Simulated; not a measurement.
# I4Te4Li4, PBE: a self-consistent calculation at fixed positions

Program: an electronic-structure code (development build), plane waves with its own PAW datasets. The cell is a known structure type with other elements put in, then strained and with its atoms displaced. It was generated, and needn't be a real material.

## Input

Lengths are in Å, energies in eV and positions fractional. Keys for the starting density, mixing and convergence are left out.

```yaml
crystal:
  lattice:
    - [7.410051, -0.028512, -0.026009]
    - [-0.027294, 7.075426, -0.033551]
    - [-3.529688, -0.019011, 6.973144]
  atoms:
    - { symbol: I, position: [0.308728, 0.399386, 0.600229] }
    - { symbol: I, position: [0.611339, 0.85714, 0.871446] }
    - { symbol: I, position: [0.645886, 0.568102, 0.391814] }
    - { symbol: I, position: [0.307367, 0.118324, 0.113748] }
    - { symbol: Te, position: [0.846589, 0.354365, 0.050328] }
    - { symbol: Te, position: [0.234099, 0.863036, 0.480408] }
    - { symbol: Te, position: [0.206611, 0.618592, 0.950947] }
    - { symbol: Te, position: [0.781702, 0.164863, 0.553886] }
    - { symbol: Li, position: [0.005468, 0.211895, 0.395672] }
    - { symbol: Li, position: [0.957601, 0.723441, 0.11218] }
    - { symbol: Li, position: [0.984894, 0.808024, 0.602032] }
    - { symbol: Li, position: [0.027719, 0.333517, 0.893384] }
kpoints:
  mp_grid: { grid: [3, 3, 3], shift: [0.5, 0.5, 0.0] }
magnetization:
  spin_polarized: false
scf:
  occupations: { method: fermi_dirac }
  lower_state_search: "off"
hamiltonian:
  pseudopotentials: { kind: paw }
  xc: pbe
basis:
  ecutwfc: 420
```

## Result

- Free energy: -58791.0352 eV per cell, -4899.2529 eV per atom (its zero depends on the PAW datasets)
- Energy extrapolated to zero smearing: -58790.8085 eV per cell
- Valence electrons: 144
- k-points at the start of the run: 14
- Spin: not polarised

Electrons near each atom are the smooth valence density's integral over a sphere (radii in Å: I 1.40, Te 1.40, Li 1.40). The spheres may overlap, only waves up to 11 Å⁻¹ are summed, and the values aren't ionic charges.

| Atom | Electrons |
|---|---|
| I 1 | 15.02 |
| I 2 | 15.02 |
| I 3 | 14.97 |
| I 4 | 15.00 |
| Te 5 | 14.07 |
| Te 6 | 14.00 |
| Te 7 | 14.00 |
| Te 8 | 14.00 |
| Li 9 | 3.01 |
| Li 10 | 2.72 |
| Li 11 | 2.76 |
| Li 12 | 3.53 |

Long-wave Fourier components of the smooth valence density, as its integral over the cell times exp(-iG·r), in electrons:

| h k l | d, Å | Re | Im |
|---|---|---|---|
| 0 1 0 | 7.075 | -8.31 | -4.12 |
| 0 0 1 | 6.960 | -2.63 | 3.23 |
| 1 0 0 | 6.599 | -5.21 | -8.30 |
| 1 0 -1 | 6.482 | 5.09 | 0.05 |
| 0 1 -1 | 4.985 | 5.37 | 0.82 |
| 0 1 1 | 4.939 | -7.34 | 3.38 |
| 1 -1 0 | 4.853 | -11.7 | 7.41 |
| 1 1 0 | 4.799 | 4.48 | -12.6 |
| 1 -1 -1 | 4.785 | 11.6 | 11.2 |
| 1 1 -1 | 4.774 | -5.27 | -1.44 |
| 1 0 1 | 3.971 | 6.45 | -4.66 |
| 1 0 -2 | 3.895 | 26.2 | 4.06 |
| 2 0 -1 | 3.704 | 5.44 | 2.46 |
| 0 2 0 | 3.538 | -5.38 | 4.32 |

This state isn't known to be the ground state.
